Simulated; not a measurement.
# Rh4Nd2, a composed functional: a self-consistent calculation at fixed positions

Program: an electronic-structure code (development build), plane waves with its own PAW datasets. The cell is a known structure type with other elements put in, then strained and with its atoms displaced. It was generated, and needn't be a real material.

## Input

Lengths are in Å, energies in eV and positions fractional. Keys for the starting density, mixing and convergence are left out.

```yaml
crystal:
  lattice:
    - [-0.039404, 3.896419, 3.874943]
    - [3.808246, -0.011678, 3.847217]
    - [3.796567, 3.857014, 2.0e-06]
  atoms:
    - { symbol: Rh, position: [0.629389, 0.628351, 0.619337] }
    - { symbol: Rh, position: [0.107214, 0.628278, 0.64376] }
    - { symbol: Rh, position: [0.617983, 0.624895, 0.124771] }
    - { symbol: Rh, position: [0.636795, 0.15265, 0.613055] }
    - { symbol: Nd, position: [0.975167, 0.990423, 0.99445] }
    - { symbol: Nd, position: [0.266004, 0.23779, 0.270357] }
kpoints:
  mp_grid: { grid: [4, 4, 4], shift: [0.0, 0.5, 0.5] }
magnetization:
  spin_polarized: false
scf:
  occupations: { method: fermi_dirac, width: 0.0187 }
  lower_state_search: "off"
hamiltonian:
  pseudopotentials: { kind: paw }
  xc:
    exchange: { pbe: { weight: 1.0, kappa: 0.472, mu: 0.121 } }
    correlation: pbe
basis:
  ecutwfc: 420
```

## Result

- Free energy: -39734.3394 eV per cell, -6622.3899 eV per atom (its zero depends on the PAW datasets)
- Energy extrapolated to zero smearing: -39734.3155 eV per cell
- Valence electrons: 96
- k-points at the start of the run: 32
- Spin: not polarised

Electrons near each atom are the smooth valence density's integral over a sphere (radii in Å: Rh 1.40, Nd 1.40). The spheres may overlap, only waves up to 11 Å⁻¹ are summed, and the values aren't ionic charges.

| Atom | Electrons |
|---|---|
| Rh 1 | 16.25 |
| Rh 2 | 16.21 |
| Rh 3 | 16.24 |
| Rh 4 | 16.25 |
| Nd 5 | 11.59 |
| Nd 6 | 11.58 |

Long-wave Fourier components of the smooth valence density, as the integral over the cell of the density times exp(-iG·r), in electrons:

| h k l | d, Å | Re | Im |
|---|---|---|---|
| 1 0 0 | 4.492 | -9.22 | 13.0 |
| 0 1 0 | 4.450 | -10.4 | 9.21 |
| 0 0 1 | 4.432 | -10.8 | 10.1 |
| 1 1 1 | 4.431 | -9.77 | -5.94 |
| 1 0 1 | 3.882 | -0.32 | 3.60 |
| 1 1 0 | 3.861 | 1.72 | 1.64 |
| 0 1 1 | 3.822 | -0.37 | 1.30 |
| 2 1 1 | 2.747 | 10.5 | -1.11 |
| 1 -1 0 | 2.742 | 11.4 | -2.39 |
| 0 1 -1 | 2.728 | 11.4 | 4.12 |
| 1 0 -1 | 2.726 | 11.3 | -3.88 |
| 1 2 1 | 2.707 | 11.4 | 4.95 |
| 1 1 2 | 2.706 | 10.6 | -3.01 |
| 2 0 1 | 2.351 | 17.8 | 17.0 |

This state isn't known to be the ground state. Spin polarisation was switched off, and a magnetic state may lie much lower.
